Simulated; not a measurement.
# HoSi3, PBE0: a self-consistent calculation at fixed positions

Program: an electronic-structure code (development build), plane waves with its own PAW datasets. The cell is a known structure type with other elements put in, at an estimated volume. It was generated, and needn't be a real material.

## Input

Lengths are in Å, energies in eV and positions fractional. Keys for the starting density, mixing and convergence are left out.

```yaml
crystal:
  lattice:
    - [4.1103207, 0.0, 0.0]
    - [0.0, 4.1103207, 0.0]
    - [0.0, 0.0, 4.1103207]
  atoms:
    - { symbol: Ho, position: [0.0, 0.0, 0.0], spin: 4.0 }
    - { symbol: Si, position: [0.0, 0.5, 0.5] }
    - { symbol: Si, position: [0.5, 0.0, 0.5] }
    - { symbol: Si, position: [0.5, 0.5, 0.0] }
kpoints:
  mp_grid: { grid: [3, 3, 3], shift: [0, 0, 0] }
magnetization:
  spin_polarized: true
scf:
  occupations: { method: methfessel_paxton, width: 0.0434 }
hamiltonian:
  pseudopotentials: { kind: paw }
  xc: pbe0
basis:
  ecutwfc: 420
```

## Result

The hybrid ran on the mesh above. Its free energy and density were then corrected to a 5×5×5 mesh, by adding the change that a PBE run showed between the two meshes.

- Free energy: -13228.0638 eV per cell, -3307.0159 eV per atom (its zero depends on the PAW datasets)
- Valence electrons: 33
- Spin: collinear
- Total spin moment of the cell: about 3.4 μB

Electrons near each atom are the smooth valence density's integral over a sphere (radii in Å: Ho 1.40, Si 1.40). The spheres may overlap, only waves up to 11 Å⁻¹ are summed, and the values aren't ionic charges. The spin moments are the program's own, from other spheres that don't overlap.

| Atom | Electrons | Spin moment, μB |
|---|---|---|
| Ho 1 | 19.01 | 3.97 |
| Si 2 | 3.24 | -0.04 |
| Si 3 | 3.24 | -0.04 |
| Si 4 | 3.23 | -0.03 |

Long-wave Fourier components of the smooth valence density, as its integral over the cell times exp(-iG·r), in electrons:

| h k l | d, Å | Re | Im |
|---|---|---|---|
| 0 0 1 | 4.110 | 14.1 | 0.00 |
| 0 1 0 | 4.110 | 14.1 | 0.00 |
| 1 0 0 | 4.110 | 14.1 | 0.00 |
| 0 1 1 | 2.906 | 12.1 | 0.00 |
| 0 1 -1 | 2.906 | 12.1 | 0.00 |
| 1 0 1 | 2.906 | 12.1 | 0.00 |
| 1 0 -1 | 2.906 | 12.1 | 0.00 |
| 1 1 0 | 2.906 | 12.1 | 0.00 |
| 1 -1 0 | 2.906 | 12.1 | 0.00 |
| 1 1 1 | 2.373 | 12.1 | 0.00 |
| 1 1 -1 | 2.373 | 12.1 | 0.00 |
| 1 -1 1 | 2.373 | 12.1 | 0.00 |
| 1 -1 -1 | 2.373 | 12.1 | 0.00 |
| 0 0 2 | 2.055 | 9.61 | 0.00 |

This state isn't known to be the ground state. A hybrid can settle in a wrong state on a partly filled d or f shell, so these values are doubtful.
